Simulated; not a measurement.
# Fe6Hg6Ag, r2SCAN: a self-consistent calculation at fixed positions

Program: an electronic-structure code (development build), plane waves with its own PAW datasets. The cell is a known structure type with other elements put in, at an estimated volume. It was generated, and needn't be a real material.

## Input

Lengths are in Å, energies in eV and positions fractional. Keys for the starting density, mixing and convergence are left out.

```yaml
crystal:
  lattice:
    - [0.0, 0.0, 5.39758]
    - [4.542523, -4.640583, 2.69879]
    - [4.542523, 4.640583, -2.69879]
  atoms:
    - { symbol: Fe, position: [0.5, 0.757, 0.757] }
    - { symbol: Fe, position: [0.5, 0.243, 0.243] }
    - { symbol: Hg, position: [0.335, 0.165, 0.835] }
    - { symbol: Hg, position: [0.665, 0.835, 0.165] }
    - { symbol: Hg, position: [0.0, 0.336, 0.336] }
    - { symbol: Hg, position: [0.0, 0.664, 0.664] }
    - { symbol: Ag, position: [0.0, 0.0, 0.0] }
    - { symbol: Hg, position: [0.345, 0.655, 0.345] }
    - { symbol: Hg, position: [0.655, 0.345, 0.655] }
    - { symbol: Fe, position: [0.5, 0.0, 0.5] }
    - { symbol: Fe, position: [0.0, 0.0, 0.5] }
    - { symbol: Fe, position: [0.5, 0.5, 0.0] }
    - { symbol: Fe, position: [0.0, 0.5, 0.0] }
kpoints:
  mp_grid: { grid: [4, 3, 3], shift: [0.0, 0.0, 0.0] }
magnetization:
  spin_polarized: false
scf:
  occupations: { method: methfessel_paxton, width: 0.0834 }
  lower_state_search: "off"
hamiltonian:
  pseudopotentials: { kind: paw }
  xc: r2scan
basis:
  ecutwfc: 500
```

## Result

- Free energy: -117472.7962 eV per cell, -9036.3689 eV per atom (its zero depends on the PAW datasets)
- Energy extrapolated to zero smearing: -117472.7980 eV per cell
- Valence electrons: 235
- k-points at the start of the run: 14
- Spin: not polarised

Electrons near each atom are the smooth valence density's integral over a sphere (radii in Å: Fe 1.40, Hg 1.40, Ag 1.40). The spheres may overlap, only waves up to 11 Å⁻¹ are summed, and the values aren't ionic charges.

| Atom | Electrons |
|---|---|
| Fe 1 | 15.54 |
| Fe 2 | 15.54 |
| Hg 3 | 18.74 |
| Hg 4 | 18.74 |
| Hg 5 | 18.66 |
| Hg 6 | 18.66 |
| Ag 7 | 17.84 |
| Hg 8 | 18.71 |
| Hg 9 | 18.71 |
| Fe 10 | 15.48 |
| Fe 11 | 15.48 |
| Fe 12 | 15.48 |
| Fe 13 | 15.48 |

Long-wave Fourier components of the smooth valence density, as its integral over the cell times exp(-iG·r), in electrons:

| h k l | d, Å | Re | Im |
|---|---|---|---|
| 0 0 1 | 6.492 | -1.73 | 0.00 |
| 0 1 0 | 6.492 | -1.73 | 0.00 |
| 1 0 0 | 4.666 | -14.0 | 0.00 |
| 1 1 -1 | 4.666 | -14.0 | 0.00 |
| 0 1 -1 | 4.641 | -6.84 | 0.00 |
| 1 0 -1 | 4.640 | -2.03 | 0.00 |
| 1 1 0 | 4.640 | -2.03 | 0.00 |
| 0 1 1 | 4.543 | -17.1 | 0.00 |
| 1 0 1 | 3.281 | 1.66 | 0.00 |
| 1 1 -2 | 3.281 | 1.66 | 0.00 |
| 1 2 -1 | 3.281 | 1.66 | 0.00 |
| 1 -1 0 | 3.281 | 1.66 | 0.00 |
| 1 0 -2 | 3.255 | -3.93 | 0.00 |
| 1 1 1 | 3.255 | -3.93 | 0.00 |

This state isn't known to be the ground state.
